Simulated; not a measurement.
# PbCl6Ba2Ca, r2SCAN with spin-orbit coupling: a self-consistent calculation at fixed positions

Program: an electronic-structure code (development build), plane waves with its own PAW datasets. The cell is a known structure type with other elements put in, at an estimated volume. It was generated, and needn't be a real material.

## Input

Lengths are in Å, energies in eV and positions fractional. Keys for the starting density, mixing and convergence are left out.

```yaml
crystal:
  lattice:
    - [0.0, 5.07137, 5.07137]
    - [5.07137, 0.0, 5.07137]
    - [5.07137, 5.07137, 0.0]
  atoms:
    - { symbol: Pb, position: [0.0, 0.0, 0.0] }
    - { symbol: Cl, position: [0.767, 0.233, 0.233] }
    - { symbol: Cl, position: [0.233, 0.767, 0.233] }
    - { symbol: Cl, position: [0.233, 0.767, 0.767] }
    - { symbol: Cl, position: [0.767, 0.233, 0.767] }
    - { symbol: Cl, position: [0.233, 0.233, 0.767] }
    - { symbol: Cl, position: [0.767, 0.767, 0.233] }
    - { symbol: Ba, position: [0.25, 0.25, 0.25] }
    - { symbol: Ba, position: [0.75, 0.75, 0.75] }
    - { symbol: Ca, position: [0.5, 0.5, 0.5] }
kpoints:
  mp_grid: { grid: [3, 3, 3], shift: [0.0, 0.0, 0.0] }
magnetization:
  noncollinear: true
  spin_orbit: true
scf:
  occupations: { method: fermi_dirac, width: 0.0525 }
hamiltonian:
  pseudopotentials: { kind: paw_fr }
  xc: r2scan
basis:
  ecutwfc: 500
```

## Result

- Free energy: -32121.8169 eV per cell, -3212.1817 eV per atom (its zero depends on the PAW datasets)
- Energy extrapolated to zero smearing: -32121.7849 eV per cell
- Valence electrons: 86
- k-points at the start of the run: 4
- Spin: spinor wavefunctions, with every site's spin moment under 0.01 μB

Electrons near each atom are the smooth valence density's integral over a sphere (radii in Å: Pb 1.40, Cl 1.28, Ba 1.40, Ca 1.40). The spheres may overlap, only waves up to 11 Å⁻¹ are summed, and the values aren't ionic charges.

| Atom | Electrons |
|---|---|
| Pb 1 | 12.73 |
| Cl 2 | 6.39 |
| Cl 3 | 6.39 |
| Cl 4 | 6.39 |
| Cl 5 | 6.39 |
| Cl 6 | 6.39 |
| Cl 7 | 6.39 |
| Ba 8 | 7.36 |
| Ba 9 | 7.36 |
| Ca 10 | 8.56 |

Long-wave Fourier components of the smooth valence density, as its integral over the cell times exp(-iG·r), in electrons:

| h k l | d, Å | Re | Im |
|---|---|---|---|
| 0 1 0 | 5.856 | 7.06 | 0.00 |
| 1 0 0 | 5.856 | 7.06 | 0.00 |
| 1 1 1 | 5.856 | 7.06 | 0.00 |
| 0 0 1 | 5.856 | 7.06 | 0.00 |
| 0 1 1 | 5.071 | 17.0 | 0.00 |
| 1 0 1 | 5.071 | 17.0 | 0.00 |
| 1 1 0 | 5.071 | 17.0 | 0.00 |
| 0 1 -1 | 3.586 | 15.8 | 0.00 |
| 1 0 -1 | 3.586 | 15.8 | 0.00 |
| 1 1 2 | 3.586 | 15.8 | 0.00 |
| 1 2 1 | 3.586 | 15.8 | 0.00 |
| 1 -1 0 | 3.586 | 15.8 | 0.00 |
| 2 1 1 | 3.586 | 15.8 | 0.00 |
| 0 2 1 | 3.058 | 1.20 | 0.00 |

This state isn't known to be the ground state.
